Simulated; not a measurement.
# ErNi2Si2, r2SCAN +U: a self-consistent calculation at fixed positions

Program: an electronic-structure code (development build), plane waves with its own PAW datasets. The cell matches entry 2211527 of the Crystallography Open Database, at 1.004 times its volume per atom.

## Input

Lengths are in Å, energies in eV and positions fractional. Keys for the starting density, mixing and convergence are left out.

```yaml
crystal:
  lattice:
    - [-1.97437282, 1.97437282, 4.77833173]
    - [1.97437282, -1.97437282, 4.77833173]
    - [1.97437282, 1.97437282, -4.77833173]
  atoms:
    - { symbol: Er, position: [0.0, 0.0, 0.0], spin: 3.0 }
    - { symbol: Ni, position: [0.75, 0.25, 0.5], spin: 2.0 }
    - { symbol: Ni, position: [0.25, 0.75, 0.5], spin: 2.0 }
    - { symbol: Si, position: [0.3745, 0.3745, 0.0] }
    - { symbol: Si, position: [0.6255, 0.6255, 0.0] }
kpoints:
  mp_grid: { grid: [5, 5, 6], shift: [0.5, 0.5, 0.5] }
magnetization:
  spin_polarized: true
scf:
  occupations: { method: gaussian, width: 0.1315 }
hamiltonian:
  pseudopotentials: { kind: paw }
  xc: r2scan
  hubbard:
    projectors: all-electron-ortho-atomic
    sites:
      - { species: Er, l: f, u_eff: 4.66 }
      - { species: Ni, l: d, u_eff: 2.41 }
basis:
  ecutwfc: 500
```

## Result

- Free energy: -25070.1701 eV per cell, -5014.0340 eV per atom (its zero depends on the PAW datasets)
- Energy extrapolated to zero smearing: -25070.1578 eV per cell
- Valence electrons: 66
- k-points at the start of the run: 75 (the crystal's symmetry wasn't imposed)
- Spin: collinear
- Total spin moment of the cell: about 3.3 μB

Electrons near each atom are the smooth valence density's integral over a sphere (radii in Å: Er 1.40, Ni 1.38, Si 1.40). The spheres may overlap, only waves up to 11 Å⁻¹ are summed, and the values aren't ionic charges. The spin moments are the program's own, from other spheres that don't overlap.

| Atom | Electrons | Spin moment, μB |
|---|---|---|
| Er 1 | 19.83 | 3.06 |
| Ni 2 | 18.08 | 0.09 |
| Ni 3 | 18.08 | 0.09 |
| Si 4 | 3.76 | 0.00 |
| Si 5 | 3.76 | 0.00 |

Long-wave Fourier components of the smooth valence density, as its integral over the cell times exp(-iG·r), in electrons:

| h k l | d, Å | Re | Im |
|---|---|---|---|
| 1 1 -1 | 4.778 | -14.0 | 0.00 |
| 0 1 0 | 3.650 | 13.7 | 0.00 |
| 0 1 -1 | 3.650 | 13.7 | 0.00 |
| 1 0 0 | 3.650 | 13.7 | 0.00 |
| 1 0 -1 | 3.650 | 13.7 | 0.00 |
| 0 0 1 | 2.792 | -11.1 | 0.00 |
| 1 -1 0 | 2.792 | -11.1 | 0.00 |
| 1 2 -2 | 2.479 | 13.1 | 0.00 |
| 1 2 -1 | 2.479 | 13.1 | 0.00 |
| 2 1 -2 | 2.479 | 13.1 | 0.00 |
| 2 1 -1 | 2.479 | 13.1 | 0.00 |
| 0 2 -1 | 2.411 | 36.3 | 0.00 |
| 1 1 0 | 2.411 | 36.3 | 0.00 |
| 1 1 -2 | 2.411 | 36.3 | 0.00 |

This state isn't known to be the ground state. An open f shell has many self-consistent states, and a run often ends in a higher one.
